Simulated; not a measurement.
# Mg2C2Co, revPBE +U: a self-consistent calculation at fixed positions

Program: an electronic-structure code (development build), plane waves with its own PAW datasets. The cell is a known structure type with other elements put in, at an estimated volume. It was generated, and needn't be a real material.

## Input

Lengths are in Å, energies in eV and positions fractional. Keys for the starting density, mixing and convergence are left out.

```yaml
crystal:
  lattice:
    - [3.391957, 0.0, 0.0]
    - [-1.695979, 2.937523, 0.0]
    - [0.0, 0.0, 5.842764]
  atoms:
    - { symbol: Mg, position: [0.33333, 0.66667, 0.3773] }
    - { symbol: Mg, position: [0.66667, 0.33333, 0.6227] }
    - { symbol: C, position: [0.33333, 0.66667, 0.7346] }
    - { symbol: C, position: [0.66667, 0.33333, 0.2654] }
    - { symbol: Co, position: [0.0, 0.0, 0.0] }
kpoints:
  mp_grid: { grid: [6, 6, 3], shift: [0.0, 0.0, 0.5] }
magnetization:
  spin_polarized: false
scf:
  occupations: { method: cold, width: 0.0203 }
  lower_state_search: "off"
hamiltonian:
  pseudopotentials: { kind: paw }
  xc: revpbe
  hubbard: { projectors: atomic, sites: [{ species: Co, l: d, u_eff: 5.07 }] }
basis:
  ecutwfc: 420
```

## Result

- Free energy: -9475.1485 eV per cell, -1895.0297 eV per atom (its zero depends on the PAW datasets)
- Energy extrapolated to zero smearing: -9475.1485 eV per cell
- Valence electrons: 45
- k-points at the start of the run: 17
- Spin: not polarised

Electrons near each atom are the smooth valence density's integral over a sphere (radii in Å: Mg 1.40, C 1.06, Co 1.39). The spheres may overlap, only waves up to 11 Å⁻¹ are summed, and the values aren't ionic charges.

| Atom | Electrons |
|---|---|
| Mg 1 | 9.98 |
| Mg 2 | 9.98 |
| C 3 | 3.65 |
| C 4 | 3.65 |
| Co 5 | 16.09 |

Eigenvalues of the Hubbard occupation matrices (for one spin):

- Co 5 3d: 0.54 0.54 0.98 0.98 0.99

Long-wave Fourier components of the smooth valence density, as its integral over the cell times exp(-iG·r), in electrons:

| h k l | d, Å | Re | Im |
|---|---|---|---|
| 0 0 1 | 5.843 | 2.11 | 0.00 |
| 0 1 0 | 2.938 | 2.99 | 0.00 |
| 1 0 0 | 2.938 | 2.99 | 0.00 |
| 1 -1 0 | 2.938 | 2.99 | 0.00 |
| 0 0 2 | 2.921 | 8.22 | 0.00 |
| 0 1 1 | 2.624 | 21.3 | 0.00 |
| 0 1 -1 | 2.624 | 12.1 | 0.00 |
| 1 0 1 | 2.624 | 12.1 | 0.00 |
| 1 0 -1 | 2.624 | 21.3 | 0.00 |
| 1 -1 1 | 2.624 | 21.3 | 0.00 |
| 1 -1 -1 | 2.624 | 12.1 | 0.00 |
| 0 1 2 | 2.071 | 1.25 | 0.00 |
| 0 1 -2 | 2.071 | 20.4 | 0.00 |
| 1 0 2 | 2.071 | 20.4 | 0.00 |

This state isn't known to be the ground state.
